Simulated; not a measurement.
# Ca2Ti2N4, PBEsol: a self-consistent calculation at fixed positions

Program: an electronic-structure code (development build), plane waves with its own PAW datasets. The cell is strained, with displaced atoms. It was generated, and needn't be a real material.

## Input

Lengths are in Å, energies in eV and positions fractional. Keys for the starting density, mixing and convergence are left out.

```yaml
crystal:
  lattice:
    - [3.973005, -0.032989, -0.097491]
    - [-0.030279, 3.636288, -0.100207]
    - [-0.186787, -0.209176, 7.921092]
  atoms:
    - { symbol: Ca, position: [0.248515, 0.756332, 0.864845] }
    - { symbol: Ca, position: [0.764427, 0.254755, 0.151461] }
    - { symbol: Ti, position: [0.240266, 0.738387, 0.410899] }
    - { symbol: Ti, position: [0.730204, 0.245806, 0.590132] }
    - { symbol: "N", position: [0.242005, 0.261434, 0.517518] }
    - { symbol: "N", position: [0.754513, 0.756188, 0.481337] }
    - { symbol: "N", position: [0.251926, 0.760801, 0.161435] }
    - { symbol: "N", position: [0.757338, 0.238921, 0.820609] }
kpoints:
  mp_grid: { grid: [5, 5, 3], shift: [0.0, 0.5, 0.0] }
magnetization:
  spin_polarized: false
scf:
  occupations: { method: methfessel_paxton, width: 0.0103 }
  lower_state_search: "off"
hamiltonian:
  pseudopotentials: { kind: paw }
  xc: pbesol
basis:
  ecutwfc: 420
```

## Result

- Free energy: -10060.6064 eV per cell, -1257.5758 eV per atom (its zero depends on the PAW datasets)
- Energy extrapolated to zero smearing: -10060.6064 eV per cell
- Valence electrons: 64
- k-points at the start of the run: 38
- Spin: not polarised

Electrons near each atom are the smooth valence density's integral over a sphere (radii in Å: Ca 1.40, Ti 1.40, N 1.02). The spheres may overlap, only waves up to 11 Å⁻¹ are summed, and the values aren't ionic charges.

| Atom | Electrons |
|---|---|
| Ca 1 | 8.48 |
| Ca 2 | 8.43 |
| Ti 3 | 11.71 |
| Ti 4 | 11.98 |
| N 5 | 4.97 |
| N 6 | 4.96 |
| N 7 | 4.73 |
| N 8 | 4.79 |

Long-wave Fourier components of the smooth valence density, as its integral over the cell times exp(-iG·r), in electrons:

| h k l | d, Å | Re | Im |
|---|---|---|---|
| 0 0 1 | 7.905 | -12.3 | -0.27 |
| 1 0 0 | 3.969 | 0.60 | -0.08 |
| 0 0 2 | 3.953 | 7.88 | -0.20 |
| 0 1 0 | 3.632 | 0.11 | -0.01 |
| 1 0 -1 | 3.619 | 5.45 | 0.13 |
| 1 0 1 | 3.480 | -4.19 | -1.87 |
| 0 1 -1 | 3.371 | -5.66 | 0.17 |
| 0 1 1 | 3.234 | 6.92 | 1.56 |
| 1 0 -2 | 2.872 | -16.1 | -2.71 |
| 0 1 -2 | 2.750 | 17.9 | 1.89 |
| 1 0 2 | 2.735 | 15.1 | -0.89 |
| 1 -1 0 | 2.705 | -23.5 | 0.09 |
| 1 1 0 | 2.655 | 22.9 | 1.24 |
| 0 0 3 | 2.635 | -19.4 | 0.23 |

This state isn't known to be the ground state.
